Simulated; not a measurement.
# Ag2Te4Ga2, PBE: a self-consistent calculation at fixed positions

Program: an electronic-structure code (development build), plane waves with its own PAW datasets. The cell matches entry 1509354 of the Crystallography Open Database, at 1.049 times its volume per atom.

## Input

Lengths are in Å, energies in eV and positions fractional. Keys for the starting density, mixing and convergence are left out.

```yaml
crystal:
  lattice:
    - [0.0, 6.388846, 0.0]
    - [6.388846, 0.0, 0.0]
    - [3.194423, 3.194423, -6.065746]
  atoms:
    - { symbol: Ag, position: [0.0, 0.0, 0.0] }
    - { symbol: Ag, position: [0.75, 0.25, 0.5] }
    - { symbol: Te, position: [0.375, 0.385, 0.75] }
    - { symbol: Te, position: [0.615, 0.125, 0.25] }
    - { symbol: Te, position: [0.875, 0.865, 0.75] }
    - { symbol: Te, position: [0.135, 0.625, 0.25] }
    - { symbol: Ga, position: [0.5, 0.5, 0.0] }
    - { symbol: Ga, position: [0.25, 0.75, 0.5] }
kpoints:
  mp_grid: { grid: [3, 3, 3], shift: [0.0, 0.0, 0.0] }
magnetization:
  spin_polarized: false
scf:
  occupations: { method: fermi_dirac }
  lower_state_search: "off"
hamiltonian:
  pseudopotentials: { kind: paw }
  xc: pbe
basis:
  ecutwfc: 420
```

## Result

- Free energy: -50669.1842 eV per cell, -6333.6480 eV per atom (its zero depends on the PAW datasets)
- Energy extrapolated to zero smearing: -50669.1766 eV per cell
- Valence electrons: 128
- k-points at the start of the run: 6
- Spin: not polarised

Electrons near each atom are the smooth valence density's integral over a sphere (radii in Å: Ag 1.40, Te 1.40, Ga 1.40). The spheres may overlap, only waves up to 11 Å⁻¹ are summed, and the values aren't ionic charges.

| Atom | Electrons |
|---|---|
| Ag 1 | 18.10 |
| Ag 2 | 18.10 |
| Te 3 | 14.16 |
| Te 4 | 14.16 |
| Te 5 | 14.16 |
| Te 6 | 14.16 |
| Ga 7 | 11.93 |
| Ga 8 | 11.93 |

Long-wave Fourier components of the smooth valence density, as its integral over the cell times exp(-iG·r), in electrons:

| h k l | d, Å | Re | Im |
|---|---|---|---|
| 0 1 0 | 5.653 | 4.14 | -4.14 |
| 0 1 1 | 5.653 | 4.14 | 4.14 |
| 1 0 0 | 5.653 | 4.14 | 4.14 |
| 1 0 1 | 5.653 | 4.14 | -4.14 |
| 1 1 0 | 3.623 | 48.2 | 43.3 |
| 1 1 2 | 3.623 | 48.2 | -43.3 |
| 1 -1 1 | 3.623 | 48.2 | 43.3 |
| 1 -1 -1 | 3.623 | 48.2 | -43.3 |
| 0 1 2 | 3.417 | 5.11 | -5.11 |
| 0 1 -1 | 3.417 | 5.11 | 5.11 |
| 1 0 2 | 3.417 | 5.11 | 5.11 |
| 1 0 -1 | 3.417 | 5.11 | -5.11 |
| 0 2 1 | 3.194 | 5.62 | 0.00 |
| 2 0 1 | 3.194 | 5.62 | 0.00 |

This state isn't known to be the ground state.
